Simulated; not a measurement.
# YTaBa2O6, PBE: a self-consistent calculation at fixed positions

Program: an electronic-structure code (development build), plane waves with its own PAW datasets. The cell matches entry 7117503 of the Crystallography Open Database, at 1.013 times its volume per atom.

## Input

Lengths are in Å, energies in eV and positions fractional. Keys for the starting density, mixing and convergence are left out.

```yaml
crystal:
  lattice:
    - [0.0, 4.232036, 4.232036]
    - [4.232036, 0.0, 4.232036]
    - [4.232036, 4.232036, 0.0]
  atoms:
    - { symbol: "Y", position: [0.0, 0.0, 0.0] }
    - { symbol: Ta, position: [0.5, 0.5, 0.5] }
    - { symbol: Ba, position: [0.25, 0.25, 0.25] }
    - { symbol: Ba, position: [0.75, 0.75, 0.75] }
    - { symbol: O, position: [0.74, 0.26, 0.26] }
    - { symbol: O, position: [0.26, 0.74, 0.26] }
    - { symbol: O, position: [0.26, 0.74, 0.74] }
    - { symbol: O, position: [0.74, 0.26, 0.74] }
    - { symbol: O, position: [0.26, 0.26, 0.74] }
    - { symbol: O, position: [0.74, 0.74, 0.26] }
kpoints:
  mp_grid: { grid: [4, 4, 4], shift: [0.0, 0.0, 0.0] }
magnetization:
  spin_polarized: false
scf:
  occupations: { method: fermi_dirac }
  lower_state_search: "off"
hamiltonian:
  pseudopotentials: { kind: paw }
  xc: pbe
basis:
  ecutwfc: 420
```

## Result

- Free energy: -29101.4188 eV per cell, -2910.1419 eV per atom (its zero depends on the PAW datasets)
- Energy extrapolated to zero smearing: -29101.4188 eV per cell
- Valence electrons: 80
- k-points at the start of the run: 8
- Spin: not polarised

Electrons near each atom are the smooth valence density's integral over a sphere (radii in Å: Y 1.40, Ta 1.40, Ba 1.40, O 0.95). The spheres may overlap, only waves up to 11 Å⁻¹ are summed, and the values aren't ionic charges.

| Atom | Electrons |
|---|---|
| Y 1 | 9.29 |
| Ta 2 | 11.64 |
| Ba 3 | 7.36 |
| Ba 4 | 7.36 |
| O 5 | 5.72 |
| O 6 | 5.72 |
| O 7 | 5.72 |
| O 8 | 5.72 |
| O 9 | 5.72 |
| O 10 | 5.72 |

Long-wave Fourier components of the smooth valence density, as its integral over the cell times exp(-iG·r), in electrons:

| h k l | d, Å | Re | Im |
|---|---|---|---|
| 0 0 1 | 4.887 | -3.66 | 0.00 |
| 0 1 0 | 4.887 | -3.66 | 0.00 |
| 1 0 0 | 4.887 | -3.66 | 0.00 |
| 1 1 1 | 4.887 | -3.66 | 0.00 |
| 0 1 1 | 4.232 | 15.6 | 0.00 |
| 1 0 1 | 4.232 | 15.6 | 0.00 |
| 1 1 0 | 4.232 | 15.6 | 0.00 |
| 0 1 -1 | 2.993 | 9.54 | 0.00 |
| 1 0 -1 | 2.993 | 9.54 | 0.00 |
| 1 1 2 | 2.993 | 9.54 | 0.00 |
| 1 2 1 | 2.993 | 9.54 | 0.00 |
| 1 -1 0 | 2.993 | 9.54 | 0.00 |
| 2 1 1 | 2.993 | 9.54 | 0.00 |
| 1 1 -1 | 2.552 | -0.38 | 0.00 |

This state isn't known to be the ground state.
